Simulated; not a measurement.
# TlBr, HSE06: a self-consistent calculation at fixed positions

Program: an electronic-structure code (development build), plane waves with its own PAW datasets. The cell is a known structure type with other elements put in, then strained and with its atoms displaced. It was generated, and needn't be a real material.

## Input

Lengths are in Å, energies in eV and positions fractional. Keys for the starting density, mixing and convergence are left out.

```yaml
crystal:
  lattice:
    - [3.933308, -0.02272, -0.014891]
    - [-0.02272, 3.946903, -0.010554]
    - [-0.014891, -0.010554, 3.983826]
  atoms:
    - { symbol: Tl, position: [0.980219, 0.055843, 0.07268] }
    - { symbol: Br, position: [0.520329, 0.557638, 0.541767] }
kpoints:
  mp_grid: { grid: [3, 3, 3], shift: [0, 0, 0] }
magnetization:
  spin_polarized: false
scf:
  occupations: { method: fermi_dirac, width: 0.1015 }
hamiltonian:
  pseudopotentials: { kind: paw }
  xc: hse06
basis:
  ecutwfc: 420
```

## Result

The hybrid ran on the mesh above. Its free energy and density were then corrected to a 5×5×5 mesh, by adding the change that a PBE run showed between the two meshes.

- Free energy: -14234.3710 eV per cell, -7117.1855 eV per atom (its zero depends on the PAW datasets)
- Valence electrons: 20
- k-points at the start of the run: 14
- Spin: not polarised

Electrons near each atom are the smooth valence density's integral over a sphere (radii in Å: Tl 1.40, Br 1.40). The spheres may overlap, only waves up to 11 Å⁻¹ are summed, and the values aren't ionic charges.

| Atom | Electrons |
|---|---|
| Tl 1 | 11.12 |
| Br 2 | 6.07 |

Long-wave Fourier components of the smooth valence density, as its integral over the cell times exp(-iG·r), in electrons:

| h k l | d, Å | Re | Im |
|---|---|---|---|
| 0 0 1 | 3.984 | 3.71 | -2.74 |
| 0 1 0 | 3.947 | 4.19 | -1.48 |
| 1 0 0 | 3.933 | 4.41 | 1.62 |
| 0 1 -1 | 2.811 | 8.93 | 0.42 |
| 1 0 -1 | 2.809 | 7.89 | 3.86 |
| 1 -1 0 | 2.802 | 8.16 | 3.51 |
| 0 1 1 | 2.796 | 6.46 | -6.09 |
| 1 0 1 | 2.788 | 8.33 | -3.03 |
| 1 1 0 | 2.770 | 8.33 | -2.58 |
| 1 -1 -1 | 2.294 | 1.76 | 3.31 |
| 1 -1 1 | 2.290 | 3.58 | 0.13 |
| 1 1 -1 | 2.284 | 3.48 | 1.41 |
| 1 1 1 | 2.264 | 2.81 | -2.17 |
| 0 0 2 | 1.992 | 2.95 | -3.38 |

This state isn't known to be the ground state.
